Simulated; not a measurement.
# W2O6La2, r2SCAN: a self-consistent calculation at fixed positions

Program: an electronic-structure code (development build), plane waves with its own PAW datasets. The cell is a known structure type with other elements put in, at an estimated volume. It was generated, and needn't be a real material.

## Input

Lengths are in Å, energies in eV and positions fractional. Keys for the starting density, mixing and convergence are left out.

```yaml
crystal:
  lattice:
    - [2.806763, 1.620483, 4.518313]
    - [-2.806763, 1.620483, 4.518313]
    - [0.0, -3.240977, 4.518313]
  atoms:
    - { symbol: W, position: [0.0, 0.0, 0.0] }
    - { symbol: W, position: [0.5, 0.5, 0.5] }
    - { symbol: O, position: [0.7435, 0.7565, 0.25] }
    - { symbol: O, position: [0.25, 0.7435, 0.7565] }
    - { symbol: O, position: [0.7565, 0.25, 0.7435] }
    - { symbol: O, position: [0.2565, 0.2435, 0.75] }
    - { symbol: O, position: [0.75, 0.2565, 0.2435] }
    - { symbol: O, position: [0.2435, 0.75, 0.2565] }
    - { symbol: La, position: [0.25, 0.25, 0.25] }
    - { symbol: La, position: [0.75, 0.75, 0.75] }
kpoints:
  mp_grid: { grid: [4, 4, 4], shift: [0.5, 0.5, 0.5] }
magnetization:
  spin_polarized: false
scf:
  occupations: { method: fermi_dirac }
  lower_state_search: "off"
hamiltonian:
  pseudopotentials: { kind: paw }
  xc: r2scan
basis:
  ecutwfc: 500
```

## Result

- Free energy: -36744.4031 eV per cell, -3674.4403 eV per atom (its zero depends on the PAW datasets)
- Energy extrapolated to zero smearing: -36744.3202 eV per cell
- Valence electrons: 86
- k-points at the start of the run: 10
- Spin: not polarised

Electrons near each atom are the smooth valence density's integral over a sphere (radii in Å: W 1.40, O 0.95, La 1.40). The spheres may overlap, only waves up to 11 Å⁻¹ are summed, and the values aren't ionic charges.

| Atom | Electrons |
|---|---|
| W 1 | 13.44 |
| W 2 | 13.44 |
| O 3 | 5.85 |
| O 4 | 5.85 |
| O 5 | 5.85 |
| O 6 | 5.85 |
| O 7 | 5.85 |
| O 8 | 5.85 |
| La 9 | 8.20 |
| La 10 | 8.20 |

Long-wave Fourier components of the smooth valence density, as its integral over the cell times exp(-iG·r), in electrons:

| h k l | d, Å | Re | Im |
|---|---|---|---|
| 0 1 1 | 3.950 | 17.3 | 0.00 |
| 1 1 0 | 3.950 | 17.3 | 0.00 |
| 1 0 1 | 3.950 | 17.3 | 0.00 |
| 0 1 -1 | 2.807 | 12.1 | 0.00 |
| 1 0 -1 | 2.807 | 12.1 | 0.00 |
| 1 -1 0 | 2.807 | 12.1 | 0.00 |
| 1 2 1 | 2.780 | 11.9 | 0.00 |
| 1 1 2 | 2.780 | 11.9 | 0.00 |
| 2 1 1 | 2.780 | 11.9 | 0.00 |
| 0 1 2 | 2.384 | -1.23 | 0.00 |
| 0 2 1 | 2.384 | 1.23 | 0.00 |
| 1 2 0 | 2.384 | -1.23 | 0.00 |
| 2 0 1 | 2.384 | -1.23 | 0.00 |
| 1 0 2 | 2.384 | 1.23 | 0.00 |

This state isn't known to be the ground state.
